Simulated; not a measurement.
# EuN, PBEsol +U with spin-orbit coupling: a self-consistent calculation at fixed positions

Program: an electronic-structure code (development build), plane waves with its own PAW datasets. The cell is a known structure type with other elements put in, at an estimated volume. It was generated, and needn't be a real material.

## Input

Lengths are in Å, energies in eV and positions fractional. Keys for the starting density, mixing and convergence are left out.

```yaml
crystal:
  lattice:
    - [0.0, 2.551409, 2.551409]
    - [2.551409, 0.0, 2.551409]
    - [2.551409, 2.551409, 0.0]
  atoms:
    - { symbol: Eu, position: [0.0, 0.0, 0.0], spin: 7, spin_axis: [0.0, 0.70711, 0.70711] }
    - { symbol: "N", position: [0.5, 0.5, 0.5] }
kpoints:
  mp_grid: { grid: [6, 6, 6], shift: [0.0, 0.0, 0.0] }
magnetization:
  noncollinear: true
  spin_orbit: true
scf:
  occupations: { method: cold, width: 0.1452 }
hamiltonian:
  pseudopotentials: { kind: paw_fr }
  xc: pbesol
  hubbard:
    projectors: all-electron-ortho-atomic
    sites: [{ species: Eu, l: f, u_eff: 3.2 }]
basis:
  ecutwfc: 420
```

## Result

- Free energy: -9053.5171 eV per cell, -4526.7586 eV per atom (its zero depends on the PAW datasets)
- Energy extrapolated to zero smearing: -9053.5146 eV per cell
- Valence electrons: 22
- k-points at the start of the run: 46
- Spin: spinor wavefunctions
- Total spin moment of the cell: about (0.0, 4.2, 4.2) μB

Electrons near each atom are the smooth valence density's integral over a sphere (radii in Å: Eu 1.40, N 1.02). The spheres may overlap, only waves up to 11 Å⁻¹ are summed, and the values aren't ionic charges. The spin moments are the program's own, under a smooth weight round each atom that overlaps its neighbours', so an atom can show some of a neighbour's spin and they needn't add up to the total.

| Atom | Electrons | Spin moment (x, y, z), μB |
|---|---|---|
| Eu 1 | 14.76 | 0.00, 4.16, 4.16 |
| N 2 | 4.70 | 0.00, -0.16, -0.16 |

Eigenvalues of the Hubbard occupation matrices (spin and orbital together):

- Eu 1 4f: 0.00 0.01 0.01 0.01 0.01 0.01 0.01 0.30 0.99 0.99 0.99 0.99 0.99 1.00

Long-wave Fourier components of the smooth valence density, as its integral over the cell times exp(-iG·r), in electrons:

| h k l | d, Å | Re | Im |
|---|---|---|---|
| 0 0 1 | 2.946 | 6.02 | 0.00 |
| 0 1 0 | 2.946 | 6.02 | 0.00 |
| 1 0 0 | 2.946 | 6.03 | 0.00 |
| 1 1 1 | 2.946 | 6.03 | 0.00 |
| 0 1 1 | 2.551 | 11.1 | 0.00 |
| 1 0 1 | 2.551 | 11.1 | 0.00 |
| 1 1 0 | 2.551 | 11.1 | 0.00 |
| 0 1 -1 | 1.804 | 6.45 | 0.00 |
| 1 0 -1 | 1.804 | 6.45 | 0.00 |
| 1 1 2 | 1.804 | 6.45 | 0.00 |
| 1 2 1 | 1.804 | 6.45 | 0.00 |
| 1 -1 0 | 1.804 | 6.45 | 0.00 |
| 2 1 1 | 1.804 | 6.44 | 0.00 |
| 0 1 2 | 1.539 | 2.39 | 0.00 |

A later search on this cell and these settings reached a state 4.7 meV per atom lower, so the state above isn't the ground state.
